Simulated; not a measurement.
# Zr4Cu2S7Se, r2SCAN: a self-consistent calculation at fixed positions

Program: an electronic-structure code (development build), plane waves with its own PAW datasets. The cell is a crystal's, with a point defect. It was generated, and needn't be a real material.

## Input

Lengths are in Å, energies in eV and positions fractional. Keys for the starting density, mixing and convergence are left out.

```yaml
crystal:
  lattice:
    - [0.253978, 5.262518, 5.179088]
    - [5.472668, 0.118478, 5.314587]
    - [5.396228, 5.321577, 0.194919]
  atoms:
    - { symbol: Zr, position: [0.592593, 0.621936, 0.63951] }
    - { symbol: Zr, position: [0.15989, 0.609481, 0.583099] }
    - { symbol: Zr, position: [0.619686, 0.616322, 0.134793] }
    - { symbol: Zr, position: [0.637749, 0.13267, 0.611872] }
    - { symbol: Cu, position: [0.008425, 0.964148, 0.018633] }
    - { symbol: Cu, position: [0.229908, 0.25786, 0.272039] }
    - { symbol: S, position: [0.384885, 0.344213, 0.393254] }
    - { symbol: S, position: [0.382859, 0.877772, 0.848532] }
    - { symbol: S, position: [0.369149, 0.362148, 0.883983] }
    - { symbol: S, position: [0.888364, 0.395035, 0.843709] }
    - { symbol: S, position: [0.885622, 0.407944, 0.353126] }
    - { symbol: S, position: [0.874961, 0.892019, 0.854221] }
    - { symbol: Se, position: [0.355346, 0.877362, 0.386987] }
    - { symbol: S, position: [0.856509, 0.881739, 0.393981] }
kpoints:
  mp_grid: { grid: [3, 3, 3], shift: [0.5, 0.5, 0.5] }
magnetization:
  spin_polarized: false
scf:
  occupations: { method: fermi_dirac }
  lower_state_search: "off"
hamiltonian:
  pseudopotentials: { kind: paw }
  xc: r2scan
total_charge: -1
basis:
  ecutwfc: 500
```

## Result

- Free energy: -41870.7198 eV per cell, -2990.7657 eV per atom (its zero depends on the PAW datasets)
- Energy extrapolated to zero smearing: -41870.6215 eV per cell
- Valence electrons: 145
- k-points at the start of the run: 14
- Spin: not polarised

Electrons near each atom are the smooth valence density's integral over a sphere (radii in Å: Zr 1.40, Cu 1.40, S 1.32, Se 1.40). The spheres may overlap, only waves up to 11 Å⁻¹ are summed, and the values aren't ionic charges.

| Atom | Electrons |
|---|---|
| Zr 1 | 10.08 |
| Zr 2 | 10.19 |
| Zr 3 | 9.98 |
| Zr 4 | 10.08 |
| Cu 5 | 18.68 |
| Cu 6 | 19.08 |
| S 7 | 5.64 |
| S 8 | 5.58 |
| S 9 | 5.52 |
| S 10 | 5.48 |
| S 11 | 5.69 |
| S 12 | 5.45 |
| Se 13 | 15.47 |
| S 14 | 5.58 |

Long-wave Fourier components of the smooth valence density, as its integral over the cell times exp(-iG·r), in electrons:

| h k l | d, Å | Re | Im |
|---|---|---|---|
| 1 1 1 | 6.254 | -1.87 | 11.5 |
| 0 1 0 | 6.071 | 8.45 | 4.86 |
| 0 0 1 | 5.950 | -9.78 | -12.3 |
| 1 0 0 | 5.865 | -1.82 | -15.0 |
| 0 1 1 | 5.297 | 0.22 | -3.59 |
| 1 0 1 | 5.230 | 0.50 | 6.66 |
| 1 1 0 | 5.142 | 2.93 | -7.25 |
| 1 2 1 | 3.811 | 22.1 | 3.67 |
| 1 1 2 | 3.785 | 39.5 | 0.55 |
| 2 1 1 | 3.685 | 40.4 | 1.57 |
| 1 -1 0 | 3.662 | 22.0 | -0.19 |
| 0 1 -1 | 3.649 | 21.4 | 4.39 |
| 1 0 -1 | 3.579 | 39.7 | 10.1 |
| 1 2 2 | 3.273 | 23.7 | -16.6 |

This state isn't known to be the ground state.
